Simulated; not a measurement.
# Ni2Si2Ca, PBEsol: a self-consistent calculation at fixed positions

Program: an electronic-structure code (development build), plane waves with its own PAW datasets. The cell is strained, with displaced atoms. It was generated, and needn't be a real material.

## Input

Lengths are in Å, energies in eV and positions fractional. Keys for the starting density, mixing and convergence are left out.

```yaml
crystal:
  lattice:
    - [-0.037066, 3.933475, 0.000444]
    - [4.028859, -0.037066, 0.016964]
    - [1.975321, 1.947667, -4.828591]
  atoms:
    - { symbol: Ni, position: [0.234982, 0.702564, 0.49266] }
    - { symbol: Ni, position: [0.732037, 0.244318, 0.489749] }
    - { symbol: Si, position: [0.392799, 0.396376, 0.260115] }
    - { symbol: Si, position: [0.604607, 0.644324, 0.777358] }
    - { symbol: Ca, position: [0.973675, 0.997575, 0.00802] }
kpoints:
  mp_grid: { grid: [5, 5, 4], shift: [0.0, 0.0, 0.0] }
magnetization:
  spin_polarized: false
scf:
  occupations: { method: fermi_dirac }
  lower_state_search: "off"
hamiltonian:
  pseudopotentials: { kind: paw }
  xc: pbesol
basis:
  ecutwfc: 420
```

## Result

- Free energy: -14649.2402 eV per cell, -2929.8480 eV per atom (its zero depends on the PAW datasets)
- Energy extrapolated to zero smearing: -14649.1916 eV per cell
- Valence electrons: 54
- k-points at the start of the run: 51
- Spin: not polarised

Electrons near each atom are the smooth valence density's integral over a sphere (radii in Å: Ni 1.38, Si 1.40, Ca 1.40). The spheres may overlap, only waves up to 11 Å⁻¹ are summed, and the values aren't ionic charges.

| Atom | Electrons |
|---|---|
| Ni 1 | 17.92 |
| Ni 2 | 17.91 |
| Si 3 | 4.10 |
| Si 4 | 3.55 |
| Ca 5 | 8.61 |

Long-wave Fourier components of the smooth valence density, as its integral over the cell times exp(-iG·r), in electrons:

| h k l | d, Å | Re | Im |
|---|---|---|---|
| 0 0 1 | 4.837 | -24.1 | -2.21 |
| 0 1 0 | 3.730 | 0.27 | -0.23 |
| 0 1 1 | 3.708 | 7.67 | 1.23 |
| 1 0 0 | 3.644 | 3.50 | 1.03 |
| 1 0 1 | 3.643 | 4.84 | 1.11 |
| 1 -1 0 | 2.841 | -19.1 | 2.74 |
| 1 1 1 | 2.788 | -17.8 | -8.18 |
| 0 1 -1 | 2.528 | 8.95 | 0.64 |
| 0 1 2 | 2.507 | 2.65 | -1.46 |
| 1 0 -1 | 2.494 | 5.19 | 1.06 |
| 1 0 2 | 2.493 | 4.73 | -0.04 |
| 1 -1 1 | 2.456 | 28.6 | 0.24 |
| 1 -1 -1 | 2.443 | 28.5 | -1.91 |
| 1 1 0 | 2.422 | 27.6 | 7.26 |

This state isn't known to be the ground state.
